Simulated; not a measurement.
# Zn2As2Ca, PBE: a self-consistent calculation at fixed positions

Program: an electronic-structure code (development build), plane waves with its own PAW datasets. The cell is a known structure type with other elements put in, then strained and with its atoms displaced. It was generated, and needn't be a real material.

## Input

Lengths are in Å, energies in eV and positions fractional. Keys for the starting density, mixing and convergence are left out.

```yaml
crystal:
  lattice:
    - [2.040892, 3.571529, 0.013796]
    - [-2.030499, 3.565529, 0.006396]
    - [0.012527, 0.019735, 6.857566]
  atoms:
    - { symbol: Zn, position: [0.370173, 0.26146, 0.665605] }
    - { symbol: Zn, position: [0.659259, 0.635667, 0.358376] }
    - { symbol: As, position: [0.354335, 0.255073, 0.231857] }
    - { symbol: As, position: [0.617809, 0.725189, 0.763764] }
    - { symbol: Ca, position: [0.038289, 0.001282, 0.004593] }
kpoints:
  mp_grid: { grid: [5, 5, 3], shift: [0.0, 0.5, 0.0] }
magnetization:
  spin_polarized: false
scf:
  occupations: { method: fermi_dirac }
  lower_state_search: "off"
hamiltonian:
  pseudopotentials: { kind: paw }
  xc: pbe
basis:
  ecutwfc: 420
```

## Result

- Free energy: -18168.5204 eV per cell, -3633.7041 eV per atom (its zero depends on the PAW datasets)
- Energy extrapolated to zero smearing: -18168.5202 eV per cell
- Valence electrons: 64
- k-points at the start of the run: 38
- Spin: not polarised

Electrons near each atom are the smooth valence density's integral over a sphere (radii in Å: Zn 1.40, As 1.40, Ca 1.40). The spheres may overlap, only waves up to 11 Å⁻¹ are summed, and the values aren't ionic charges.

| Atom | Electrons |
|---|---|
| Zn 1 | 11.59 |
| Zn 2 | 11.27 |
| As 3 | 14.29 |
| As 4 | 14.54 |
| Ca 5 | 8.68 |

Long-wave Fourier components of the smooth valence density, as its integral over the cell times exp(-iG·r), in electrons:

| h k l | d, Å | Re | Im |
|---|---|---|---|
| 0 0 1 | 6.857 | -1.10 | 0.71 |
| 1 1 0 | 3.568 | -17.4 | -5.92 |
| 1 0 0 | 3.541 | -20.1 | -1.82 |
| 0 1 0 | 3.532 | -2.32 | -2.38 |
| 0 0 2 | 3.429 | -21.5 | 0.02 |
| 1 1 1 | 3.173 | 12.0 | -0.50 |
| 1 1 -1 | 3.158 | 5.40 | 1.61 |
| 1 0 1 | 3.154 | 5.99 | -6.17 |
| 0 1 -1 | 3.140 | 17.7 | -2.56 |
| 0 1 1 | 3.139 | 1.30 | 2.34 |
| 1 0 -1 | 3.139 | 14.3 | -0.14 |
| 1 1 2 | 2.479 | 33.1 | 2.32 |
| 1 0 2 | 2.471 | 5.92 | 1.51 |
| 1 1 -2 | 2.465 | 4.52 | -3.37 |

This state isn't known to be the ground state.
